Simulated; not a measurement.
# SrZrO3, r2SCAN: a self-consistent calculation at fixed positions

Program: an electronic-structure code (development build), plane waves with its own PAW datasets. The cell is a known structure type with other elements put in, then strained and with its atoms displaced. It was generated, and needn't be a real material.

## Input

Lengths are in Å, energies in eV and positions fractional. Keys for the starting density, mixing and convergence are left out.

```yaml
crystal:
  lattice:
    - [4.040254, -0.096721, 0.001641]
    - [-0.096721, 4.002943, 0.007234]
    - [0.001641, 0.007234, 3.937213]
  atoms:
    - { symbol: Sr, position: [0.008573, 0.001997, 0.014592] }
    - { symbol: Zr, position: [0.51485, 0.519363, 0.49375] }
    - { symbol: O, position: [0.485453, 0.495898, 0.983101] }
    - { symbol: O, position: [0.012661, 0.511748, 0.497783] }
    - { symbol: O, position: [0.508437, 0.981537, 0.489303] }
kpoints:
  mp_grid: { grid: [5, 5, 5], shift: [0.5, 0.0, 0.5] }
magnetization:
  spin_polarized: false
scf:
  occupations: { method: fermi_dirac }
  lower_state_search: "off"
hamiltonian:
  pseudopotentials: { kind: paw }
  xc: r2scan
basis:
  ecutwfc: 500
```

## Result

- Free energy: -9464.9243 eV per cell, -1892.9849 eV per atom (its zero depends on the PAW datasets)
- Energy extrapolated to zero smearing: -9464.9243 eV per cell
- Valence electrons: 40
- k-points at the start of the run: 63
- Spin: not polarised

Electrons near each atom are the smooth valence density's integral over a sphere (radii in Å: Sr 1.40, Zr 1.40, O 0.95). The spheres may overlap, only waves up to 11 Å⁻¹ are summed, and the values aren't ionic charges.

| Atom | Electrons |
|---|---|
| Sr 1 | 8.02 |
| Zr 2 | 11.22 |
| O 3 | 5.88 |
| O 4 | 5.84 |
| O 5 | 5.89 |

Long-wave Fourier components of the smooth valence density, as the integral over the cell of the density times exp(-iG·r), in electrons:

| h k l | d, Å | Re | Im |
|---|---|---|---|
| 1 0 0 | 4.037 | -6.80 | -0.24 |
| 0 1 0 | 3.999 | -6.80 | 1.73 |
| 0 0 1 | 3.937 | -6.81 | -0.73 |
| 1 -1 0 | 2.912 | 5.71 | 1.07 |
| 1 0 1 | 2.820 | 5.42 | -1.45 |
| 1 0 -1 | 2.817 | 5.30 | -0.63 |
| 0 1 1 | 2.811 | 5.41 | -2.56 |
| 0 1 -1 | 2.801 | 5.23 | -0.79 |
| 1 1 0 | 2.775 | 5.14 | -0.54 |
| 1 -1 -1 | 2.343 | 10.1 | -0.90 |
| 1 -1 1 | 2.339 | 10.1 | -0.43 |
| 1 1 1 | 2.272 | 9.72 | 1.02 |
| 1 1 -1 | 2.265 | 9.89 | 0.53 |
| 2 0 0 | 2.018 | 14.9 | -1.12 |

This state isn't known to be the ground state.
